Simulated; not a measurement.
# EuRu2Si2, PBE with spin-orbit coupling: a self-consistent calculation at fixed positions

Program: an electronic-structure code (development build), plane waves with its own PAW datasets. The cell is a known structure type with other elements put in, at an estimated volume. It was generated, and needn't be a real material.

## Input

Lengths are in Å, energies in eV and positions fractional. Keys for the starting density, mixing and convergence are left out.

```yaml
crystal:
  lattice:
    - [0.0, 4.25702235, 0.0]
    - [4.25702235, 0.0, 0.0]
    - [2.12851067, 2.12851067, -4.98790367]
  atoms:
    - { symbol: Eu, position: [0.0, 0.0, 0.0], spin: 7, spin_axis: [0.0, 1.0, 0.0] }
    - { symbol: Ru, position: [0.75, 0.25, 0.5], spin: 2, spin_axis: [0.0, 1.0, 0.0] }
    - { symbol: Ru, position: [0.25, 0.75, 0.5], spin: 2, spin_axis: [0.0, 1.0, 0.0] }
    - { symbol: Si, position: [0.375, 0.375, 0.25] }
    - { symbol: Si, position: [0.625, 0.625, 0.75] }
kpoints:
  mp_grid: { grid: [5, 5, 4], shift: [0.5, 0.5, 0.5] }
magnetization:
  noncollinear: true
  spin_orbit: true
scf:
  occupations: { method: fermi_dirac }
hamiltonian:
  pseudopotentials: { kind: paw_fr }
  xc: pbe
basis:
  ecutwfc: 420
```

## Result

- Free energy: -21811.5983 eV per cell, -4362.3197 eV per atom (its zero depends on the PAW datasets)
- Energy extrapolated to zero smearing: -21811.4982 eV per cell
- Valence electrons: 57
- k-points at the start of the run: 50
- Spin: spinor wavefunctions
- Total spin moment of the cell: about (5.5, 3.9, -0.1) μB

Electrons near each atom are the smooth valence density's integral over a sphere (radii in Å: Eu 1.40, Ru 1.40, Si 1.40). The spheres may overlap, only waves up to 11 Å⁻¹ are summed, and the values aren't ionic charges. The spin moments are the program's own, under a smooth weight round each atom that overlaps its neighbours', so an atom can show some of a neighbour's spin and they needn't add up to the total.

| Atom | Electrons | Spin moment (x, y, z), μB |
|---|---|---|
| Eu 1 | 14.75 | 5.06, 3.55, -0.09 |
| Ru 2 | 15.24 | -0.01, -0.01, 0.00 |
| Ru 3 | 15.24 | -0.01, -0.01, 0.00 |
| Si 4 | 3.70 | 0.00, 0.00, 0.00 |
| Si 5 | 3.70 | 0.00, 0.00, 0.00 |

Long-wave Fourier components of the smooth valence density, as its integral over the cell times exp(-iG·r), in electrons:

| h k l | d, Å | Re | Im |
|---|---|---|---|
| 0 0 1 | 4.988 | -13.1 | 0.00 |
| 0 1 0 | 3.915 | 9.10 | 0.00 |
| 1 0 0 | 3.915 | 9.10 | 0.00 |
| 0 1 1 | 3.915 | 9.10 | 0.00 |
| 1 0 1 | 3.915 | 9.10 | 0.00 |
| 1 -1 0 | 3.010 | -7.51 | 0.00 |
| 1 1 1 | 3.010 | -7.52 | 0.00 |
| 1 0 -1 | 2.621 | 9.43 | 0.00 |
| 0 1 2 | 2.621 | 9.43 | 0.00 |
| 0 1 -1 | 2.621 | 9.43 | 0.00 |
| 1 0 2 | 2.621 | 9.43 | 0.00 |
| 1 1 0 | 2.577 | 24.7 | 0.00 |
| 1 -1 1 | 2.577 | 24.8 | 0.00 |
| 1 -1 -1 | 2.577 | 24.8 | 0.00 |

This state isn't known to be the ground state.
